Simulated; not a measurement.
# SmB6, r2SCAN +U: a self-consistent calculation at fixed positions

Program: an electronic-structure code (development build), plane waves with its own PAW datasets. The cell matches entry 2104762 of the Crystallography Open Database, at 1.047 times its volume per atom.

## Input

Lengths are in Å, energies in eV and positions fractional. Keys for the starting density, mixing and convergence are left out.

```yaml
crystal:
  lattice:
    - [4.19595505, 0.0, 0.0]
    - [0.0, 4.19595505, 0.0]
    - [0.0, 0.0, 4.19595505]
  atoms:
    - { symbol: Sm, position: [0.5, 0.5, 0.5], spin: -3.0 }
    - { symbol: B, position: [0.0, 0.0, 0.2994] }
    - { symbol: B, position: [0.0, 0.0, 0.7006] }
    - { symbol: B, position: [0.2994, 0.0, 0.0] }
    - { symbol: B, position: [0.7006, 0.0, 0.0] }
    - { symbol: B, position: [0.0, 0.2994, 0.0] }
    - { symbol: B, position: [0.0, 0.7006, 0.0] }
kpoints:
  mp_grid: { grid: [4, 4, 4], shift: [0.5, 0.5, 0.5] }
magnetization:
  spin_polarized: true
scf:
  occupations: { method: cold, width: 0.0834 }
  lower_state_search: "off"
hamiltonian:
  pseudopotentials: { kind: paw }
  xc: r2scan
  hubbard:
    projectors: all-electron-ortho-atomic
    sites: [{ species: Sm, l: f, u_eff: 6.25 }]
basis:
  ecutwfc: 500
```

## Result

- Free energy: -9200.9186 eV per cell, -1314.4169 eV per atom (its zero depends on the PAW datasets)
- Valence electrons: 34
- Spin: collinear
- Total spin moment of the cell: about -6.0 μB

Electrons near each atom are the smooth valence density's integral over a sphere (radii in Å: Sm 1.40, B 1.15). The spheres may overlap, only waves up to 11 Å⁻¹ are summed, and the values aren't ionic charges. The spin moments are the program's own, from other spheres that don't overlap.

| Atom | Electrons | Spin moment, μB |
|---|---|---|
| Sm 1 | 13.80 | -5.88 |
| B 2 | 3.51 | 0.01 |
| B 3 | 3.51 | 0.01 |
| B 4 | 3.51 | 0.01 |
| B 5 | 3.51 | 0.01 |
| B 6 | 3.51 | 0.01 |
| B 7 | 3.51 | 0.01 |

Eigenvalues of the Hubbard occupation matrices (spin up; spin down):

- Sm 1 4f: 0.00 0.00 0.00 0.00 0.00 0.00 0.00; 0.01 0.98 0.98 0.98 0.99 0.99 0.99

Long-wave Fourier components of the smooth valence density, as its integral over the cell times exp(-iG·r), in electrons:

| h k l | d, Å | Re | Im |
|---|---|---|---|
| 0 0 1 | 4.196 | -4.36 | 0.00 |
| 0 1 0 | 4.196 | -4.36 | 0.00 |
| 1 0 0 | 4.196 | -4.36 | 0.00 |
| 0 1 1 | 2.967 | 9.83 | 0.00 |
| 0 1 -1 | 2.967 | 9.83 | 0.00 |
| 1 0 1 | 2.967 | 9.83 | 0.00 |
| 1 0 -1 | 2.967 | 9.83 | 0.00 |
| 1 1 0 | 2.967 | 9.83 | 0.00 |
| 1 -1 0 | 2.967 | 9.83 | 0.00 |
| 1 1 1 | 2.422 | -8.89 | 0.00 |
| 1 1 -1 | 2.422 | -8.89 | 0.00 |
| 1 -1 1 | 2.422 | -8.89 | 0.00 |
| 1 -1 -1 | 2.422 | -8.89 | 0.00 |
| 0 0 2 | 2.098 | 7.22 | 0.00 |

This state isn't known to be the ground state. An open f shell has many self-consistent states, and a run often ends in a higher one.
